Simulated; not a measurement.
# Hg4Br4Rh4S4, r2SCAN: a self-consistent calculation at fixed positions

Program: an electronic-structure code (development build), plane waves with its own PAW datasets. The cell is a known structure type with other elements put in, at an estimated volume. It was generated, and needn't be a real material.

## Input

Lengths are in Å, energies in eV and positions fractional. Keys for the starting density, mixing and convergence are left out.

```yaml
crystal:
  lattice:
    - [9.37641, 0.0, 0.0]
    - [0.0, 4.529793, 0.0]
    - [0.0, 0.0, 9.160659]
  atoms:
    - { symbol: Hg, position: [0.25, 0.5, 0.76843] }
    - { symbol: Hg, position: [0.75, 0.5, 0.23157] }
    - { symbol: Br, position: [0.25, 0.0, 0.984] }
    - { symbol: Br, position: [0.75, 0.0, 0.016] }
    - { symbol: Br, position: [0.25, 0.0, 0.4843] }
    - { symbol: Br, position: [0.75, 0.0, 0.5157] }
    - { symbol: Rh, position: [0.0768, 0.0, 0.2061] }
    - { symbol: Rh, position: [0.4232, 0.0, 0.2061] }
    - { symbol: Rh, position: [0.5768, 0.0, 0.7939] }
    - { symbol: Rh, position: [0.9232, 0.0, 0.7939] }
    - { symbol: S, position: [0.0058, 0.5, 0.7497] }
    - { symbol: S, position: [0.4942, 0.5, 0.7497] }
    - { symbol: S, position: [0.5058, 0.5, 0.2503] }
    - { symbol: S, position: [0.9942, 0.5, 0.2503] }
    - { symbol: Hg, position: [0.0, 0.5, 0.5] }
    - { symbol: Hg, position: [0.5, 0.5, 0.5] }
kpoints:
  mp_grid: { grid: [2, 4, 2], shift: [0.0, 0.0, 0.0] }
magnetization:
  spin_polarized: false
scf:
  occupations: { method: fermi_dirac }
  lower_state_search: "off"
hamiltonian:
  pseudopotentials: { kind: paw }
  xc: r2scan
basis:
  ecutwfc: 500
```

## Result

- Free energy: -95765.1313 eV per cell, -5985.3207 eV per atom (its zero depends on the PAW datasets)
- Energy extrapolated to zero smearing: -95764.8549 eV per cell
- Valence electrons: 200
- k-points at the start of the run: 12
- Spin: not polarised

Electrons near each atom are the smooth valence density's integral over a sphere (radii in Å: Hg 1.40, Br 1.40, Rh 1.40, S 1.32). The spheres may overlap, only waves up to 11 Å⁻¹ are summed, and the values aren't ionic charges.

| Atom | Electrons |
|---|---|
| Hg 1 | 18.76 |
| Hg 2 | 18.76 |
| Br 3 | 6.10 |
| Br 4 | 6.10 |
| Br 5 | 6.05 |
| Br 6 | 6.05 |
| Rh 7 | 16.00 |
| Rh 8 | 16.00 |
| Rh 9 | 16.00 |
| Rh 10 | 16.00 |
| S 11 | 5.61 |
| S 12 | 5.61 |
| S 13 | 5.61 |
| S 14 | 5.61 |
| Hg 15 | 18.76 |
| Hg 16 | 18.76 |

Long-wave Fourier components of the smooth valence density, as its integral over the cell times exp(-iG·r), in electrons:

| h k l | d, Å | Re | Im |
|---|---|---|---|
| 0 0 1 | 9.161 | -15.9 | 0.00 |
| 1 0 1 | 6.553 | 8.89 | 0.00 |
| 1 0 -1 | 6.553 | -8.89 | 0.00 |
| 2 0 0 | 4.688 | 29.0 | 0.00 |
| 0 0 2 | 4.580 | -43.8 | 0.00 |
| 0 1 0 | 4.530 | -6.41 | 0.00 |
| 2 0 1 | 4.173 | -25.9 | 0.00 |
| 2 0 -1 | 4.173 | -25.9 | 0.00 |
| 1 0 2 | 4.115 | -2.30 | 0.00 |
| 1 0 -2 | 4.115 | 2.30 | 0.00 |
| 0 1 1 | 4.061 | 40.9 | 0.00 |
| 0 1 -1 | 4.061 | 40.9 | 0.00 |
| 1 1 1 | 3.726 | -51.4 | 0.00 |
| 1 1 -1 | 3.726 | 51.4 | 0.00 |

This state isn't known to be the ground state.
